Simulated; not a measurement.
# Al2O2Br2, a composed functional: a self-consistent calculation at fixed positions

Program: an electronic-structure code (development build), plane waves with its own PAW datasets. The cell is a known structure type with other elements put in, then strained and with its atoms displaced. It was generated, and needn't be a real material.

## Input

Lengths are in Å, energies in eV and positions fractional. Keys for the starting density, mixing and convergence are left out.

```yaml
crystal:
  lattice:
    - [3.782988, -0.028024, -0.099354]
    - [-0.027947, 3.732544, -0.00317]
    - [-0.21051, -0.006736, 8.027204]
  atoms:
    - { symbol: Al, position: [0.000314, 0.494947, 0.071421] }
    - { symbol: Al, position: [0.54646, 0.996583, 0.959307] }
    - { symbol: O, position: [0.988282, 0.015514, 0.928558] }
    - { symbol: O, position: [0.504251, 0.515601, 0.054841] }
    - { symbol: Br, position: [0.015417, 0.006963, 0.306684] }
    - { symbol: Br, position: [0.506249, 0.508095, 0.696176] }
kpoints:
  mp_grid: { grid: [5, 5, 3], shift: [0.0, 0.0, 0.0] }
magnetization:
  spin_polarized: false
scf:
  occupations: { method: fermi_dirac }
  lower_state_search: "off"
hamiltonian:
  pseudopotentials: { kind: paw }
  xc: { exchange: { slater: 0.51, pbe: 0.49 }, correlation: pbe }
basis:
  ecutwfc: 420
```

## Result

- Free energy: -7590.5878 eV per cell, -1265.0980 eV per atom (its zero depends on the PAW datasets)
- Energy extrapolated to zero smearing: -7590.5874 eV per cell
- Valence electrons: 32
- k-points at the start of the run: 38
- Spin: not polarised

Electrons near each atom are the smooth valence density's integral over a sphere (radii in Å: Al 1.40, O 0.95, Br 1.40). The spheres may overlap, only waves up to 11 Å⁻¹ are summed, and the values aren't ionic charges.

| Atom | Electrons |
|---|---|
| Al 1 | 2.65 |
| Al 2 | 3.09 |
| O 3 | 5.72 |
| O 4 | 5.78 |
| Br 5 | 6.02 |
| Br 6 | 6.03 |

Long-wave Fourier components of the smooth valence density, as its integral over the cell times exp(-iG·r), in electrons:

| h k l | d, Å | Re | Im |
|---|---|---|---|
| 0 0 1 | 8.019 | 10.5 | 0.33 |
| 0 0 2 | 4.009 | 1.85 | 0.48 |
| 1 0 0 | 3.779 | -0.02 | 0.61 |
| 0 1 0 | 3.732 | -0.04 | 0.02 |
| 1 0 -1 | 3.490 | 0.41 | 4.27 |
| 0 1 -1 | 3.387 | -0.20 | 2.47 |
| 0 1 1 | 3.381 | -0.14 | -2.44 |
| 1 0 1 | 3.351 | -0.80 | -2.41 |
| 1 0 -2 | 2.825 | -0.60 | -8.14 |
| 0 1 -2 | 2.735 | -1.21 | -9.11 |
| 0 1 2 | 2.729 | 0.21 | 9.17 |
| 1 0 2 | 2.681 | -0.65 | 8.67 |
| 1 -1 0 | 2.675 | 12.4 | 1.06 |
| 0 0 3 | 2.673 | 6.95 | 0.34 |

This state isn't known to be the ground state.
